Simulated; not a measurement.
# Sc2Ge2Se2, PBEsol: a self-consistent calculation at fixed positions

Program: an electronic-structure code (development build), plane waves with its own PAW datasets. The cell is a known structure type with other elements put in, at an estimated volume. It was generated, and needn't be a real material.

## Input

Lengths are in Å, energies in eV and positions fractional. Keys for the starting density, mixing and convergence are left out.

```yaml
crystal:
  lattice:
    - [2.238266, 3.87679, 0.0]
    - [-2.238266, 3.87679, 0.0]
    - [0.0, 0.0, 7.113282]
  atoms:
    - { symbol: Sc, position: [0.0, 0.0, 0.0012] }
    - { symbol: Sc, position: [0.0, 0.0, 0.5012] }
    - { symbol: Ge, position: [0.3333, 0.3334, 0.298] }
    - { symbol: Ge, position: [0.6666, 0.6667, 0.798] }
    - { symbol: Se, position: [0.3333, 0.3334, 0.7] }
    - { symbol: Se, position: [0.6666, 0.6667, 0.2] }
kpoints:
  mp_grid: { grid: [5, 5, 3], shift: [0.0, 0.0, 0.5] }
magnetization:
  spin_polarized: false
scf:
  occupations: { method: fermi_dirac }
  lower_state_search: "off"
hamiltonian:
  pseudopotentials: { kind: paw }
  xc: pbesol
basis:
  ecutwfc: 420
```

## Result

- Free energy: -23579.9582 eV per cell, -3929.9930 eV per atom (its zero depends on the PAW datasets)
- Energy extrapolated to zero smearing: -23579.8787 eV per cell
- Valence electrons: 82
- k-points at the start of the run: 24
- Spin: not polarised

Electrons near each atom are the smooth valence density's integral over a sphere (radii in Å: Sc 1.40, Ge 1.40, Se 1.40). The spheres may overlap, only waves up to 11 Å⁻¹ are summed, and the values aren't ionic charges.

| Atom | Electrons |
|---|---|
| Sc 1 | 9.40 |
| Sc 2 | 9.40 |
| Ge 3 | 12.95 |
| Ge 4 | 12.95 |
| Se 5 | 15.09 |
| Se 6 | 15.09 |

Long-wave Fourier components of the smooth valence density, as its integral over the cell times exp(-iG·r), in electrons:

| h k l | d, Å | Re | Im |
|---|---|---|---|
| 1 0 0 | 3.877 | -8.28 | -0.01 |
| 0 1 0 | 3.877 | -8.28 | 0.01 |
| 1 1 0 | 3.877 | -8.27 | 0.00 |
| 0 0 2 | 3.557 | -22.4 | -2.31 |
| 1 0 1 | 3.404 | 2.17 | 11.6 |
| 1 0 -1 | 3.404 | -2.18 | 11.6 |
| 0 1 1 | 3.404 | 2.18 | 11.6 |
| 0 1 -1 | 3.404 | -2.17 | 11.6 |
| 1 1 1 | 3.404 | -2.18 | -11.6 |
| 1 1 -1 | 3.404 | 2.18 | -11.6 |
| 0 1 2 | 2.621 | 26.4 | 0.57 |
| 0 1 -2 | 2.621 | 26.4 | -0.58 |
| 1 0 2 | 2.621 | 26.4 | 0.58 |
| 1 0 -2 | 2.621 | 26.4 | -0.57 |

This state isn't known to be the ground state.
